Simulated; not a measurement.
# B6SiSrYCo2O5, a composed functional: a self-consistent calculation at fixed positions

Program: an electronic-structure code (development build), plane waves with its own PAW datasets. The cell is a stack of two films. It was generated, and needn't be a real material.

## Input

Lengths are in Å, energies in eV and positions fractional. Keys for the starting density, mixing and convergence are left out.

```yaml
crystal:
  lattice:
    - [4.059202, 0.02437, -0.001393]
    - [0.02437, 4.036336, 0.007167]
    - [-0.004077, 0.020982, 11.792257]
  atoms:
    - { symbol: B, position: [0.766944, 0.030009, 0.219884] }
    - { symbol: B, position: [0.495583, 0.033394, 0.331535] }
    - { symbol: B, position: [0.767009, 0.042598, 0.05476] }
    - { symbol: B, position: [0.070381, 0.016618, 0.325937] }
    - { symbol: B, position: [0.781244, 0.752657, 0.315211] }
    - { symbol: B, position: [0.782937, 0.314842, 0.332362] }
    - { symbol: Si, position: [0.269716, 0.531554, 0.132597] }
    - { symbol: Sr, position: [0.685692, 0.986662, 0.546605] }
    - { symbol: "Y", position: [0.661551, 0.016357, 0.843276] }
    - { symbol: Co, position: [0.165348, 0.514586, 0.705332] }
    - { symbol: Co, position: [0.175127, 0.47406, 0.395818] }
    - { symbol: O, position: [0.182449, 0.493538, 0.552931] }
    - { symbol: O, position: [0.670578, 0.517799, 0.734835] }
    - { symbol: O, position: [0.182964, 0.979153, 0.732681] }
    - { symbol: O, position: [0.66977, 0.50073, 0.945481] }
    - { symbol: O, position: [0.152372, 0.010865, 0.954009] }
kpoints:
  mp_grid: { grid: [5, 5, 2], shift: [0.0, 0.5, 0.5] }
magnetization:
  spin_polarized: false
scf:
  occupations: { method: fermi_dirac }
  lower_state_search: "off"
hamiltonian:
  pseudopotentials: { kind: paw }
  xc:
    exchange: { pbe: { weight: 1.0, kappa: 0.858, mu: 0.2572 } }
    correlation: pbe
basis:
  ecutwfc: 420
```

## Result

- Free energy: -22155.5457 eV per cell, -1384.7216 eV per atom (its zero depends on the PAW datasets)
- Energy extrapolated to zero smearing: -22155.4057 eV per cell
- Valence electrons: 107
- k-points at the start of the run: 25
- Spin: not polarised

Electrons near each atom are the smooth valence density's integral over a sphere (radii in Å: B 1.15, Si 1.40, Sr 1.40, Y 1.40, Co 1.39, O 0.95). The spheres may overlap, only waves up to 11 Å⁻¹ are summed, and the values aren't ionic charges.

| Atom | Electrons |
|---|---|
| B 1 | 3.43 |
| B 2 | 3.61 |
| B 3 | 2.20 |
| B 4 | 3.60 |
| B 5 | 3.75 |
| B 6 | 3.67 |
| Si 7 | 2.45 |
| Sr 8 | 8.03 |
| Y 9 | 8.95 |
| Co 10 | 17.11 |
| Co 11 | 17.27 |
| O 12 | 5.69 |
| O 13 | 5.64 |
| O 14 | 5.65 |
| O 15 | 5.47 |
| O 16 | 5.48 |

Long-wave Fourier components of the smooth valence density, as its integral over the cell times exp(-iG·r), in electrons:

| h k l | d, Å | Re | Im |
|---|---|---|---|
| 0 0 1 | 11.792 | -16.1 | 17.9 |
| 0 0 2 | 5.896 | -9.86 | 14.4 |
| 1 0 0 | 4.059 | 10.5 | -12.7 |
| 0 1 0 | 4.036 | -15.0 | -1.44 |
| 0 0 3 | 3.931 | 17.9 | -13.4 |
| 1 0 -1 | 3.839 | -11.0 | 16.3 |
| 1 0 1 | 3.837 | -5.54 | 14.2 |
| 0 1 1 | 3.823 | 13.0 | -2.97 |
| 0 1 -1 | 3.814 | 20.6 | 3.96 |
| 1 0 -2 | 3.345 | -0.93 | 3.72 |
| 1 0 2 | 3.342 | -4.20 | 3.14 |
| 0 1 2 | 3.336 | 8.70 | -1.49 |
| 0 1 -2 | 3.325 | 0.22 | -3.78 |
| 0 0 4 | 2.948 | 2.90 | 12.1 |

This state isn't known to be the ground state.
